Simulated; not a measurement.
# LaFeGe3, PBE: a self-consistent calculation at fixed positions

Program: an electronic-structure code (development build), plane waves with its own PAW datasets. The cell is disordered. It was generated, and needn't be a real material.

## Input

Lengths are in Å, energies in eV and positions fractional. Keys for the starting density, mixing and convergence are left out.

```yaml
crystal:
  lattice:
    - [5.308566, 1.531165, -0.56608]
    - [-0.326923, 4.45678, 0.060486]
    - [0.751954, 0.193876, 3.993666]
  atoms:
    - { symbol: La, position: [0.885975, 0.029554, 0.114713] }
    - { symbol: Fe, position: [0.341316, 0.295215, 0.078932] }
    - { symbol: Ge, position: [0.451574, 0.757147, 0.26961] }
    - { symbol: Ge, position: [0.691945, 0.594407, 0.734706] }
    - { symbol: Ge, position: [0.128395, 0.581838, 0.613319] }
kpoints:
  mp_grid: { grid: [4, 4, 5], shift: [0.5, 0.0, 0.0] }
magnetization:
  spin_polarized: false
scf:
  occupations: { method: fermi_dirac }
  lower_state_search: "off"
hamiltonian:
  pseudopotentials: { kind: paw }
  xc: pbe
basis:
  ecutwfc: 420
```

## Result

- Free energy: -23615.1397 eV per cell, -4723.0279 eV per atom (its zero depends on the PAW datasets)
- Energy extrapolated to zero smearing: -23615.0578 eV per cell
- Valence electrons: 69
- k-points at the start of the run: 40
- Spin: not polarised

Electrons near each atom are the smooth valence density's integral over a sphere (radii in Å: La 1.40, Fe 1.40, Ge 1.40). The spheres may overlap, only waves up to 11 Å⁻¹ are summed, and the values aren't ionic charges.

| Atom | Electrons |
|---|---|
| La 1 | 8.36 |
| Fe 2 | 15.67 |
| Ge 3 | 13.29 |
| Ge 4 | 13.20 |
| Ge 5 | 13.18 |

Long-wave Fourier components of the smooth valence density, as its integral over the cell times exp(-iG·r), in electrons:

| h k l | d, Å | Re | Im |
|---|---|---|---|
| 1 0 0 | 5.419 | -9.47 | -8.01 |
| 0 1 0 | 4.374 | -16.3 | 9.35 |
| 0 0 1 | 4.050 | 5.27 | -2.91 |
| 1 1 0 | 3.796 | -5.99 | 2.06 |
| 1 0 1 | 3.380 | -17.6 | 10.0 |
| 1 0 -1 | 3.124 | 3.50 | -12.9 |
| 1 -1 0 | 3.112 | 9.10 | 6.40 |
| 0 1 1 | 3.017 | 2.57 | -30.7 |
| 0 1 -1 | 2.929 | 11.5 | -0.56 |
| 1 1 1 | 2.892 | -2.95 | -0.69 |
| 2 0 0 | 2.710 | -3.68 | 3.01 |
| 1 1 -1 | 2.661 | -1.72 | 7.87 |
| 2 1 0 | 2.543 | 19.7 | 20.1 |
| 1 -1 1 | 2.499 | 27.2 | -4.46 |

This state isn't known to be the ground state.
